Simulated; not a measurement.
# Sn3NiSr, PBE with spin-orbit coupling: a self-consistent calculation at fixed positions

Program: an electronic-structure code (development build), plane waves with its own PAW datasets. The cell matches entry 1523462 of the Crystallography Open Database, at 1.002 times its volume per atom.

## Input

Lengths are in Å, energies in eV and positions fractional. Keys for the starting density, mixing and convergence are left out.

```yaml
crystal:
  lattice:
    - [0.0, 4.742303, 0.0]
    - [4.742303, 0.0, 0.0]
    - [2.371151, 2.371151, -5.442643]
  atoms:
    - { symbol: Sn, position: [0.75, 0.25, 0.5] }
    - { symbol: Sn, position: [0.25, 0.75, 0.5] }
    - { symbol: Sn, position: [0.429, 0.429, 0.142] }
    - { symbol: Ni, position: [0.659, 0.659, 0.682] }
    - { symbol: Sr, position: [0.0, 0.0, 0.0] }
kpoints:
  mp_grid: { grid: [4, 4, 4], shift: [0.0, 0.0, 0.0] }
magnetization:
  noncollinear: true
  spin_orbit: true
scf:
  occupations: { method: fermi_dirac }
hamiltonian:
  pseudopotentials: { kind: paw_fr }
  xc: pbe
basis:
  ecutwfc: 420
```

## Result

- Free energy: -27466.2079 eV per cell, -5493.2416 eV per atom (its zero depends on the PAW datasets)
- Energy extrapolated to zero smearing: -27466.1869 eV per cell
- Valence electrons: 70
- k-points at the start of the run: 64 (the crystal's symmetry wasn't imposed)
- Spin: spinor wavefunctions, with every site's spin moment under 0.01 μB

Electrons near each atom are the smooth valence density's integral over a sphere (radii in Å: Sn 1.40, Ni 1.38, Sr 1.40). The spheres may overlap, only waves up to 11 Å⁻¹ are summed, and the values aren't ionic charges.

| Atom | Electrons |
|---|---|
| Sn 1 | 12.33 |
| Sn 2 | 12.33 |
| Sn 3 | 12.33 |
| Ni 4 | 17.74 |
| Sr 5 | 8.07 |

Long-wave Fourier components of the smooth valence density, as its integral over the cell times exp(-iG·r), in electrons:

| h k l | d, Å | Re | Im |
|---|---|---|---|
| 0 0 1 | 5.443 | -15.2 | 5.94 |
| 0 1 0 | 4.348 | -11.5 | 8.66 |
| 1 0 0 | 4.348 | -11.5 | 8.66 |
| 0 1 1 | 4.348 | -11.5 | -8.66 |
| 1 0 1 | 4.348 | -11.5 | -8.66 |
| 1 -1 0 | 3.353 | 10.6 | 0.00 |
| 1 1 1 | 3.353 | 10.6 | 0.00 |
| 0 1 -1 | 2.882 | 15.8 | -5.73 |
| 1 0 -1 | 2.882 | 15.8 | -5.73 |
| 0 1 2 | 2.882 | 15.8 | 5.73 |
| 1 0 2 | 2.882 | 15.8 | 5.73 |
| 1 1 0 | 2.855 | 19.2 | -6.04 |
| 1 -1 1 | 2.855 | 19.2 | 6.04 |
| 1 -1 -1 | 2.855 | 19.2 | -6.04 |

This state isn't known to be the ground state.
